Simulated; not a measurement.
# Ag4Tb2, PBE: a self-consistent calculation at fixed positions

Program: an electronic-structure code (development build), plane waves with its own PAW datasets. The cell matches entry 1509722 of the Crystallography Open Database, at 0.994 times its volume per atom.

## Input

Lengths are in Å, energies in eV and positions fractional. Keys for the starting density, mixing and convergence are left out.

```yaml
crystal:
  lattice:
    - [0.0, 0.0, 9.23242942]
    - [-3.7015545, 3.7015545, 0.0]
    - [1.85077725, 1.85077725, -4.61621471]
  atoms:
    - { symbol: Ag, position: [0.325, 0.0, 0.0] }
    - { symbol: Ag, position: [0.825, 0.5, 0.0] }
    - { symbol: Ag, position: [0.175, 0.5, 0.0] }
    - { symbol: Ag, position: [0.675, 0.0, 0.0] }
    - { symbol: Tb, position: [0.0, 0.0, 0.0] }
    - { symbol: Tb, position: [0.5, 0.5, 0.0] }
kpoints:
  mp_grid: { grid: [4, 4, 7], shift: [0.5, 0.5, 0.5] }
magnetization:
  spin_polarized: true
scf:
  occupations: { method: gaussian, width: 0.0653 }
hamiltonian:
  pseudopotentials: { kind: paw }
  xc: pbe
basis:
  ecutwfc: 420
```

## Result

- Free energy: -50251.2555 eV per cell, -8375.2093 eV per atom (its zero depends on the PAW datasets)
- Energy extrapolated to zero smearing: -50251.2498 eV per cell
- Valence electrons: 114
- k-points at the start of the run: 56 (the crystal's symmetry wasn't imposed)
- Spin: collinear
- Total spin moment of the cell: about 0.0 μB

Electrons near each atom are the smooth valence density's integral over a sphere (radii in Å: Ag 1.40, Tb 1.40). The spheres may overlap, only waves up to 11 Å⁻¹ are summed, and the values aren't ionic charges. The spin moments are the program's own, from other spheres that don't overlap.

| Atom | Electrons | Spin moment, μB |
|---|---|---|
| Ag 1 | 18.13 | 0.00 |
| Ag 2 | 18.13 | 0.00 |
| Ag 3 | 18.13 | 0.00 |
| Ag 4 | 18.13 | 0.00 |
| Tb 5 | 16.77 | -5.86 |
| Tb 6 | 16.77 | 5.86 |

Long-wave Fourier components of the smooth valence density, as its integral over the cell times exp(-iG·r), in electrons:

| h k l | d, Å | Re | Im |
|---|---|---|---|
| 2 0 -1 | 4.616 | -7.46 | 0.00 |
| 1 1 0 | 3.436 | 0.21 | 0.00 |
| 1 1 -1 | 3.436 | 0.21 | 0.00 |
| 1 -1 0 | 3.436 | 0.21 | 0.00 |
| 1 -1 -1 | 3.436 | 0.21 | 0.00 |
| 0 0 1 | 2.617 | 65.6 | 0.00 |
| 0 2 0 | 2.617 | 65.7 | 0.00 |
| 3 -1 -2 | 2.366 | 58.9 | 0.00 |
| 3 1 -2 | 2.366 | 58.9 | 0.00 |
| 3 1 -1 | 2.366 | 58.9 | 0.00 |
| 3 -1 -1 | 2.366 | 58.9 | 0.00 |
| 4 0 -2 | 2.308 | 5.80 | 0.00 |
| 2 0 0 | 2.277 | -4.89 | 0.00 |
| 2 0 -2 | 2.277 | -4.92 | 0.00 |

This state isn't known to be the ground state. An open f shell has many self-consistent states, and a run often ends in a higher one.
